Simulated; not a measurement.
# TiRb2Cl6, a composed functional: a self-consistent calculation at fixed positions

Program: an electronic-structure code (development build), plane waves with its own PAW datasets. The cell matches entry 1010193 of the Crystallography Open Database, at 1.032 times its volume per atom.

## Input

Lengths are in Å, energies in eV and positions fractional. Keys for the starting density, mixing and convergence are left out.

```yaml
crystal:
  lattice:
    - [0.0, 5.013986, 5.013986]
    - [5.013986, 0.0, 5.013986]
    - [5.013986, 5.013986, 0.0]
  atoms:
    - { symbol: Ti, position: [0.0, 0.0, 0.0] }
    - { symbol: Rb, position: [0.25, 0.25, 0.25] }
    - { symbol: Rb, position: [0.75, 0.75, 0.75] }
    - { symbol: Cl, position: [0.765, 0.235, 0.235] }
    - { symbol: Cl, position: [0.235, 0.765, 0.235] }
    - { symbol: Cl, position: [0.235, 0.765, 0.765] }
    - { symbol: Cl, position: [0.765, 0.235, 0.765] }
    - { symbol: Cl, position: [0.235, 0.235, 0.765] }
    - { symbol: Cl, position: [0.765, 0.765, 0.235] }
kpoints:
  mp_grid: { grid: [2, 2, 2], shift: [0, 0, 0] }
magnetization:
  spin_polarized: false
scf:
  occupations: { method: cold, width: 0.0169 }
hamiltonian:
  pseudopotentials: { kind: paw }
  xc: { preset: r2scan0, exx: 0.207 }
basis:
  ecutwfc: 500
```

## Result

The hybrid ran on the mesh above. Its free energy and density were then corrected to a 3×3×3 mesh, by adding the change that an r2SCAN run showed between the two meshes.

- Free energy: -15578.1295 eV per cell, -1730.9033 eV per atom (its zero depends on the PAW datasets)
- Valence electrons: 72
- k-points at the start of the run: 3
- Spin: not polarised

Electrons near each atom are the smooth valence density's integral over a sphere (radii in Å: Ti 1.40, Rb 1.40, Cl 1.28). The spheres may overlap, only waves up to 11 Å⁻¹ are summed, and the values aren't ionic charges.

| Atom | Electrons |
|---|---|
| Ti 1 | 10.90 |
| Rb 2 | 7.44 |
| Rb 3 | 7.44 |
| Cl 4 | 6.25 |
| Cl 5 | 6.25 |
| Cl 6 | 6.25 |
| Cl 7 | 6.25 |
| Cl 8 | 6.25 |
| Cl 9 | 6.25 |

Long-wave Fourier components of the smooth valence density, as its integral over the cell times exp(-iG·r), in electrons:

| h k l | d, Å | Re | Im |
|---|---|---|---|
| 0 0 1 | 5.790 | 13.3 | 0.00 |
| 0 1 0 | 5.790 | 13.3 | 0.00 |
| 1 0 0 | 5.790 | 13.3 | 0.00 |
| 1 1 1 | 5.790 | 13.3 | 0.00 |
| 0 1 1 | 5.014 | 7.76 | 0.00 |
| 1 0 1 | 5.014 | 7.76 | 0.00 |
| 1 1 0 | 5.014 | 7.76 | 0.00 |
| 0 1 -1 | 3.545 | 9.57 | 0.00 |
| 1 0 -1 | 3.545 | 9.57 | 0.00 |
| 1 1 2 | 3.545 | 9.57 | 0.00 |
| 1 -1 0 | 3.545 | 9.57 | 0.00 |
| 1 2 1 | 3.545 | 9.57 | 0.00 |
| 2 1 1 | 3.545 | 9.57 | 0.00 |
| 0 1 2 | 3.023 | 6.39 | 0.00 |

This state isn't known to be the ground state.
